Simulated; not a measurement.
# La2F2O2, PBE0: a self-consistent calculation at fixed positions

Program: an electronic-structure code (development build), plane waves with its own PAW datasets. The cell matches entry 7037054 of the Crystallography Open Database, at 1.017 times its volume per atom.

## Input

Lengths are in Å, energies in eV and positions fractional. Keys for the starting density, mixing and convergence are left out.

```yaml
crystal:
  lattice:
    - [2.037901, 3.529746, 0.0]
    - [-2.037901, 3.529746, 0.0]
    - [0.0, -2.353164, 6.777918]
  atoms:
    - { symbol: La, position: [0.24216, 0.24216, 0.72648] }
    - { symbol: La, position: [0.75784, 0.75784, 0.27352] }
    - { symbol: F, position: [0.36998, 0.36998, 0.10994] }
    - { symbol: F, position: [0.63002, 0.63002, 0.89006] }
    - { symbol: O, position: [0.12227, 0.12227, 0.36681] }
    - { symbol: O, position: [0.87773, 0.87773, 0.63319] }
kpoints:
  mp_grid: { grid: [3, 3, 2], shift: [0, 0, 0] }
magnetization:
  spin_polarized: false
scf:
  occupations: { method: gaussian, width: 0.0959 }
hamiltonian:
  pseudopotentials: { kind: paw }
  xc: pbe0
basis:
  ecutwfc: 420
```

## Result

The hybrid ran on the mesh above. Its free energy and density were then corrected to a 5×5×3 mesh, by adding the change that a PBE run showed between the two meshes.

- Free energy: -15271.0932 eV per cell, -2545.1822 eV per atom (its zero depends on the PAW datasets)
- Valence electrons: 48
- k-points at the start of the run: 8
- Spin: not polarised

Electrons near each atom are the smooth valence density's integral over a sphere (radii in Å: La 1.40, F 0.96, O 0.95). The spheres may overlap, only waves up to 11 Å⁻¹ are summed, and the values aren't ionic charges.

| Atom | Electrons |
|---|---|
| La 1 | 8.13 |
| La 2 | 8.13 |
| F 3 | 6.76 |
| F 4 | 6.76 |
| O 5 | 5.72 |
| O 6 | 5.72 |

Long-wave Fourier components of the smooth valence density, as its integral over the cell times exp(-iG·r), in electrons:

| h k l | d, Å | Re | Im |
|---|---|---|---|
| 0 0 1 | 6.778 | 0.02 | 0.00 |
| 0 1 0 | 3.478 | -0.34 | 0.00 |
| 1 0 0 | 3.478 | -0.34 | 0.00 |
| 1 1 -1 | 3.478 | -0.34 | 0.00 |
| 0 0 2 | 3.389 | -8.13 | 0.00 |
| 0 1 -1 | 3.334 | -9.88 | 0.00 |
| 1 1 0 | 3.334 | -9.88 | 0.00 |
| 1 0 -1 | 3.334 | -9.88 | 0.00 |
| 0 1 1 | 2.899 | -12.4 | 0.00 |
| 1 0 1 | 2.899 | -12.4 | 0.00 |
| 1 1 -2 | 2.899 | -12.4 | 0.00 |
| 0 1 -2 | 2.666 | 1.19 | 0.00 |
| 1 0 -2 | 2.666 | 1.19 | 0.00 |
| 1 1 1 | 2.666 | 1.19 | 0.00 |

This state isn't known to be the ground state.
